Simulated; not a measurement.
# Ba2O6MnW, PBE: a self-consistent calculation at fixed positions

Program: an electronic-structure code (development build), plane waves with its own PAW datasets. The cell matches entry 1528638 of the Crystallography Open Database, at 0.985 times its volume per atom.

## Input

Lengths are in Å, energies in eV and positions fractional. Keys for the starting density, mixing and convergence are left out.

```yaml
crystal:
  lattice:
    - [0.0, 4.075395, 4.075395]
    - [4.075395, 0.0, 4.075395]
    - [4.075395, 4.075395, 0.0]
  atoms:
    - { symbol: Ba, position: [0.25, 0.25, 0.25] }
    - { symbol: Ba, position: [0.75, 0.75, 0.75] }
    - { symbol: O, position: [0.75, 0.25, 0.25] }
    - { symbol: O, position: [0.25, 0.75, 0.25] }
    - { symbol: O, position: [0.25, 0.75, 0.75] }
    - { symbol: O, position: [0.75, 0.25, 0.75] }
    - { symbol: O, position: [0.25, 0.25, 0.75] }
    - { symbol: O, position: [0.75, 0.75, 0.25] }
    - { symbol: Mn, position: [0.0, 0.0, 0.0] }
    - { symbol: W, position: [0.5, 0.5, 0.5] }
kpoints:
  mp_grid: { grid: [4, 4, 4], shift: [0.0, 0.0, 0.0] }
magnetization:
  spin_polarized: false
scf:
  occupations: { method: fermi_dirac, width: 0.0386 }
  lower_state_search: "off"
hamiltonian:
  pseudopotentials: { kind: paw }
  xc: pbe
basis:
  ecutwfc: 420
```

## Result

- Free energy: -29595.4204 eV per cell, -2959.5420 eV per atom (its zero depends on the PAW datasets)
- Energy extrapolated to zero smearing: -29595.3969 eV per cell
- Valence electrons: 85
- k-points at the start of the run: 8
- Spin: not polarised

Electrons near each atom are the smooth valence density's integral over a sphere (radii in Å: Ba 1.40, O 0.95, Mn 1.40, W 1.40). The spheres may overlap, only waves up to 11 Å⁻¹ are summed, and the values aren't ionic charges.

| Atom | Electrons |
|---|---|
| Ba 1 | 7.41 |
| Ba 2 | 7.41 |
| O 3 | 5.67 |
| O 4 | 5.67 |
| O 5 | 5.67 |
| O 6 | 5.67 |
| O 7 | 5.67 |
| O 8 | 5.67 |
| Mn 9 | 14.87 |
| W 10 | 12.70 |

Long-wave Fourier components of the smooth valence density, as the integral over the cell of the density times exp(-iG·r), in electrons:

| h k l | d, Å | Re | Im |
|---|---|---|---|
| 0 0 1 | 4.706 | 2.34 | 0.00 |
| 0 1 0 | 4.706 | 2.34 | 0.00 |
| 1 0 0 | 4.706 | 2.34 | 0.00 |
| 1 1 1 | 4.706 | 2.34 | 0.00 |
| 0 1 1 | 4.075 | 20.9 | 0.00 |
| 1 0 1 | 4.075 | 20.9 | 0.00 |
| 1 1 0 | 4.075 | 20.9 | 0.00 |
| 0 1 -1 | 2.882 | 14.5 | 0.00 |
| 1 0 -1 | 2.882 | 14.5 | 0.00 |
| 1 1 2 | 2.882 | 14.5 | 0.00 |
| 1 2 1 | 2.882 | 14.5 | 0.00 |
| 1 -1 0 | 2.882 | 14.5 | 0.00 |
| 2 1 1 | 2.882 | 14.5 | 0.00 |
| 0 1 2 | 2.458 | 3.47 | 0.00 |

This state isn't known to be the ground state. Spin polarisation was switched off, and a magnetic state may lie much lower.
